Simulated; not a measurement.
# Rh3Sc, r2SCAN: a self-consistent calculation at fixed positions

Program: an electronic-structure code (development build), plane waves with its own PAW datasets. The cell is strained, with displaced atoms. It was generated, and needn't be a real material.

## Input

Lengths are in Å, energies in eV and positions fractional. Keys for the starting density, mixing and convergence are left out.

```yaml
crystal:
  lattice:
    - [3.907214, 0.005804, 0.003155]
    - [0.005804, 3.876116, -0.006064]
    - [0.003155, -0.006064, 3.885028]
  atoms:
    - { symbol: Rh, position: [0.99961, 0.487814, 0.472774] }
    - { symbol: Rh, position: [0.501991, 0.990592, 0.497179] }
    - { symbol: Rh, position: [0.506976, 0.489136, 0.016907] }
    - { symbol: Sc, position: [0.003358, 0.019324, 0.992455] }
kpoints:
  mp_grid: { grid: [5, 5, 5], shift: [0.5, 0.0, 0.5] }
magnetization:
  spin_polarized: false
scf:
  occupations: { method: gaussian, width: 0.0312 }
  lower_state_search: "off"
hamiltonian:
  pseudopotentials: { kind: paw }
  xc: r2scan
basis:
  ecutwfc: 500
```

## Result

- Free energy: -21388.8795 eV per cell, -5347.2199 eV per atom (its zero depends on the PAW datasets)
- Energy extrapolated to zero smearing: -21388.8780 eV per cell
- Valence electrons: 62
- k-points at the start of the run: 63
- Spin: not polarised

Electrons near each atom are the smooth valence density's integral over a sphere (radii in Å: Rh 1.40, Sc 1.40). The spheres may overlap, only waves up to 11 Å⁻¹ are summed, and the values aren't ionic charges.

| Atom | Electrons |
|---|---|
| Rh 1 | 16.45 |
| Rh 2 | 16.43 |
| Rh 3 | 16.45 |
| Sc 4 | 9.91 |

Long-wave Fourier components of the smooth valence density, as the integral over the cell of the density times exp(-iG·r), in electrons:

| h k l | d, Å | Re | Im |
|---|---|---|---|
| 1 0 0 | 3.907 | -5.13 | 0.59 |
| 0 0 1 | 3.885 | -5.02 | -3.40 |
| 0 1 0 | 3.876 | -5.12 | -2.05 |
| 1 0 1 | 2.757 | -3.83 | -0.03 |
| 1 1 0 | 2.756 | -4.10 | -1.85 |
| 1 0 -1 | 2.753 | -3.94 | 0.35 |
| 0 1 -1 | 2.748 | -4.03 | -4.07 |
| 1 -1 0 | 2.748 | -4.11 | 0.93 |
| 0 1 1 | 2.740 | -4.34 | 1.60 |
| 1 1 -1 | 2.249 | 28.1 | -0.36 |
| 1 -1 1 | 2.247 | 28.0 | -0.68 |
| 1 1 1 | 2.247 | 27.9 | 1.37 |
| 1 -1 -1 | 2.240 | 27.9 | -2.40 |
| 2 0 0 | 1.954 | 23.1 | -0.85 |

This state isn't known to be the ground state.
